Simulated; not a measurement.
# Zr6Al2FeO4BrGdBi2, PBE: a self-consistent calculation at fixed positions

Program: an electronic-structure code (development build), plane waves with its own PAW datasets. The cell is a stack of two films. It was generated, and needn't be a real material.

## Input

Lengths are in Å, energies in eV and positions fractional. Keys for the starting density, mixing and convergence are left out.

```yaml
crystal:
  lattice:
    - [3.544373, 0.015964, -0.008924]
    - [-0.037604, -8.611777, 0.065095]
    - [-0.028123, -0.087082, 11.33966]
  atoms:
    - { symbol: Zr, position: [0.177463, 0.147945, 0.263164] }
    - { symbol: Zr, position: [0.129413, 0.774557, 0.127243] }
    - { symbol: Zr, position: [0.169792, 0.775062, 0.396802] }
    - { symbol: Al, position: [0.147814, 0.392938, 0.08095] }
    - { symbol: Al, position: [0.119989, 0.412209, 0.43189] }
    - { symbol: Fe, position: [0.656925, 0.890463, 0.268979] }
    - { symbol: Zr, position: [0.642068, 0.518131, 0.260895] }
    - { symbol: Zr, position: [0.655397, 0.093975, 0.459098] }
    - { symbol: Zr, position: [0.622324, 0.099299, 0.064705] }
    - { symbol: O, position: [0.558295, 0.323335, 0.840351] }
    - { symbol: O, position: [0.055383, 0.331306, 0.650146] }
    - { symbol: O, position: [0.526717, 0.635581, 0.850948] }
    - { symbol: O, position: [0.0271, 0.633457, 0.653324] }
    - { symbol: Br, position: [0.074531, 0.980673, 0.850553] }
    - { symbol: Gd, position: [0.064126, 0.49654, 0.866735] }
    - { symbol: Bi, position: [0.554146, 0.21397, 0.655148] }
    - { symbol: Bi, position: [0.526937, 0.758221, 0.658921] }
kpoints:
  mp_grid: { grid: [5, 2, 2], shift: [0.0, 0.5, 0.5] }
magnetization:
  spin_polarized: false
scf:
  occupations: { method: fermi_dirac }
  lower_state_search: "off"
hamiltonian:
  pseudopotentials: { kind: paw }
  xc: pbe
basis:
  ecutwfc: 420
```

## Result

- Free energy: -69827.2991 eV per cell, -4107.4882 eV per atom (its zero depends on the PAW datasets)
- Energy extrapolated to zero smearing: -69826.7542 eV per cell
- Valence electrons: 173
- k-points at the start of the run: 10
- Spin: not polarised

Electrons near each atom are the smooth valence density's integral over a sphere (radii in Å: Zr 1.40, Al 1.40, Fe 1.40, O 0.95, Br 1.40, Gd 1.40, Bi 1.40). The spheres may overlap, only waves up to 11 Å⁻¹ are summed, and the values aren't ionic charges.

| Atom | Electrons |
|---|---|
| Zr 1 | 10.21 |
| Zr 2 | 10.02 |
| Zr 3 | 10.13 |
| Al 4 | 2.11 |
| Al 5 | 1.94 |
| Fe 6 | 16.10 |
| Zr 7 | 10.01 |
| Zr 8 | 10.27 |
| Zr 9 | 9.93 |
| O 10 | 5.56 |
| O 11 | 5.72 |
| O 12 | 5.66 |
| O 13 | 5.68 |
| Br 14 | 6.03 |
| Gd 15 | 16.15 |
| Bi 16 | 13.14 |
| Bi 17 | 12.90 |

Long-wave Fourier components of the smooth valence density, as its integral over the cell times exp(-iG·r), in electrons:

| h k l | d, Å | Re | Im |
|---|---|---|---|
| 0 0 1 | 11.339 | -5.78 | -1.79 |
| 0 1 0 | 8.611 | 4.93 | 7.54 |
| 0 1 1 | 6.908 | 0.63 | -29.1 |
| 0 1 -1 | 6.808 | -22.2 | 26.8 |
| 0 0 2 | 5.669 | -34.2 | 1.53 |
| 0 1 2 | 4.769 | 3.16 | -20.6 |
| 0 1 -2 | 4.702 | 8.64 | 1.94 |
| 0 2 0 | 4.305 | -9.94 | -8.04 |
| 0 2 1 | 4.045 | 26.5 | -7.17 |
| 0 2 -1 | 4.005 | 14.9 | 10.6 |
| 0 0 3 | 3.780 | 6.64 | 17.7 |
| 1 0 0 | 3.544 | -11.3 | 6.08 |
| 0 1 3 | 3.480 | 9.66 | -10.6 |
| 0 2 2 | 3.454 | -4.23 | 19.8 |

This state isn't known to be the ground state.
